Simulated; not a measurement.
# O8S2Ni, a composed functional: a self-consistent calculation at fixed positions

Program: an electronic-structure code (development build), plane waves with its own PAW datasets. The cell is a crystal's, with a point defect. It was generated, and needn't be a real material.

## Input

Lengths are in Å, energies in eV and positions fractional. Keys for the starting density, mixing and convergence are left out.

```yaml
crystal:
  lattice:
    - [2.634661, 4.003406, 0.004802]
    - [2.632111, -4.00173, -0.006764]
    - [0.002413, -0.009348, -6.482984]
  atoms:
    - { symbol: O, position: [0.276091, 0.747897, 0.924928] }
    - { symbol: O, position: [0.721427, 0.242336, 0.427958] }
    - { symbol: O, position: [0.770997, 0.219814, 0.043662] }
    - { symbol: O, position: [0.233809, 0.765254, 0.540587] }
    - { symbol: S, position: [0.366817, 0.661479, 0.758416] }
    - { symbol: S, position: [0.64219, 0.373178, 0.262355] }
    - { symbol: Ni, position: [0.004436, 0.000784, 0.003489] }
    - { symbol: O, position: [0.737322, 0.761472, 0.734818] }
    - { symbol: O, position: [0.253227, 0.192915, 0.229603] }
    - { symbol: O, position: [0.76686, 0.716843, 0.258608] }
    - { symbol: O, position: [0.232652, 0.301474, 0.763021] }
kpoints:
  mp_grid: { grid: [4, 4, 3], shift: [0.5, 0.5, 0.0] }
magnetization:
  spin_polarized: false
scf:
  occupations: { method: fermi_dirac }
  lower_state_search: "off"
hamiltonian:
  pseudopotentials: { kind: paw }
  xc:
    exchange: { pbe: { weight: 1.0, kappa: 1.196, mu: 0.1988 } }
    correlation: pbe
basis:
  ecutwfc: 420
```

## Result

- Free energy: -12154.3199 eV per cell, -1104.9382 eV per atom (its zero depends on the PAW datasets)
- Energy extrapolated to zero smearing: -12154.2042 eV per cell
- Valence electrons: 78
- k-points at the start of the run: 24
- Spin: not polarised

Electrons near each atom are the smooth valence density's integral over a sphere (radii in Å: O 0.95, S 1.32, Ni 1.38). The spheres may overlap, only waves up to 11 Å⁻¹ are summed, and the values aren't ionic charges.

| Atom | Electrons |
|---|---|
| O 1 | 6.21 |
| O 2 | 5.99 |
| O 3 | 5.59 |
| O 4 | 5.49 |
| S 5 | 9.22 |
| S 6 | 8.57 |
| Ni 7 | 17.76 |
| O 8 | 5.61 |
| O 9 | 5.60 |
| O 10 | 5.79 |
| O 11 | 5.71 |

Long-wave Fourier components of the smooth valence density, as its integral over the cell times exp(-iG·r), in electrons:

| h k l | d, Å | Re | Im |
|---|---|---|---|
| 0 0 1 | 6.483 | 16.6 | -0.32 |
| 1 0 0 | 4.401 | 10.6 | -0.32 |
| 0 1 0 | 4.399 | 12.0 | 0.89 |
| 1 -1 0 | 4.003 | 12.8 | -0.09 |
| 0 1 1 | 3.644 | 3.29 | -3.99 |
| 1 0 -1 | 3.643 | 3.37 | -1.01 |
| 1 0 1 | 3.640 | 25.9 | -2.49 |
| 0 1 -1 | 3.636 | 26.2 | -0.01 |
| 1 -1 -1 | 3.410 | 25.7 | 4.31 |
| 1 -1 1 | 3.401 | 3.32 | 3.02 |
| 0 0 2 | 3.241 | 4.19 | 2.04 |
| 1 1 0 | 2.633 | 16.1 | -1.35 |
| 0 1 2 | 2.612 | 15.9 | -2.87 |
| 1 0 -2 | 2.611 | 14.2 | 1.85 |

This state isn't known to be the ground state.
